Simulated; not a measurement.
# Ag2O4Cu2, r2SCAN: a self-consistent calculation at fixed positions

Program: an electronic-structure code (development build), plane waves with its own PAW datasets. The cell matches entry 3000420 of the Crystallography Open Database, at 1.008 times its volume per atom.

## Input

Lengths are in Å, energies in eV and positions fractional. Keys for the starting density, mixing and convergence are left out.

```yaml
crystal:
  lattice:
    - [1.5234644, -0.87958, 12.42526555]
    - [-1.5234644, 0.87956997, 6.21263277]
    - [1.5234644, 2.63871994, 0.0]
  atoms:
    - { symbol: Ag, position: [0.0, 0.0, 0.0] }
    - { symbol: Ag, position: [0.5, 0.0, 0.5] }
    - { symbol: O, position: [0.1112, 0.1112, 0.0] }
    - { symbol: O, position: [0.6112, 0.1112, 0.5] }
    - { symbol: O, position: [0.3888, 0.8888, 0.5] }
    - { symbol: O, position: [0.8888, 0.8888, 0.0] }
    - { symbol: Cu, position: [0.0, 0.5, 0.5] }
    - { symbol: Cu, position: [0.5, 0.5, 0.0] }
kpoints:
  mp_grid: { grid: [4, 7, 6], shift: [0.0, 0.0, 0.0] }
magnetization:
  spin_polarized: true
scf:
  occupations: { method: gaussian, width: 0.0149 }
hamiltonian:
  pseudopotentials: { kind: paw }
  xc: r2scan
basis:
  ecutwfc: 500
```

## Result

- Free energy: -30738.1659 eV per cell, -3842.2707 eV per atom (its zero depends on the PAW datasets)
- Energy extrapolated to zero smearing: -30738.1658 eV per cell
- Valence electrons: 100
- k-points at the start of the run: 60
- Spin: collinear
- Total spin moment of the cell: about 3.9 μB

Electrons near each atom are the smooth valence density's integral over a sphere (radii in Å: Ag 1.40, O 0.95, Cu 1.40). The spheres may overlap, only waves up to 11 Å⁻¹ are summed, and the values aren't ionic charges. The spin moments are the program's own, from other spheres that don't overlap.

| Atom | Electrons | Spin moment, μB |
|---|---|---|
| Ag 1 | 18.12 | 0.07 |
| Ag 2 | 18.12 | 0.07 |
| O 3 | 5.64 | 0.45 |
| O 4 | 5.64 | 0.45 |
| O 5 | 5.64 | 0.45 |
| O 6 | 5.64 | 0.45 |
| Cu 7 | 18.90 | 0.95 |
| Cu 8 | 18.90 | 0.95 |

Long-wave Fourier components of the smooth valence density, as the integral over the cell of the density times exp(-iG·r), in electrons:

| h k l | d, Å | Re | Im |
|---|---|---|---|
| 2 1 0 | 6.213 | -12.4 | 0.00 |
| 4 2 0 | 3.106 | 46.0 | 0.00 |
| 1 0 1 | 2.613 | 7.93 | 0.00 |
| 1 0 -1 | 2.613 | 7.93 | 0.00 |
| 0 1 0 | 2.613 | 7.93 | 0.00 |
| 1 1 1 | 2.539 | 51.1 | 0.00 |
| 1 1 -1 | 2.539 | 51.1 | 0.00 |
| 2 0 0 | 2.539 | 51.1 | 0.00 |
| 3 1 -1 | 2.296 | 31.5 | 0.00 |
| 3 1 1 | 2.296 | 31.5 | 0.00 |
| 2 2 0 | 2.296 | 31.5 | 0.00 |
| 3 2 -1 | 2.154 | -17.8 | 0.00 |
| 3 2 1 | 2.154 | -17.8 | 0.00 |
| 4 1 0 | 2.154 | -17.8 | 0.00 |

This state isn't known to be the ground state.
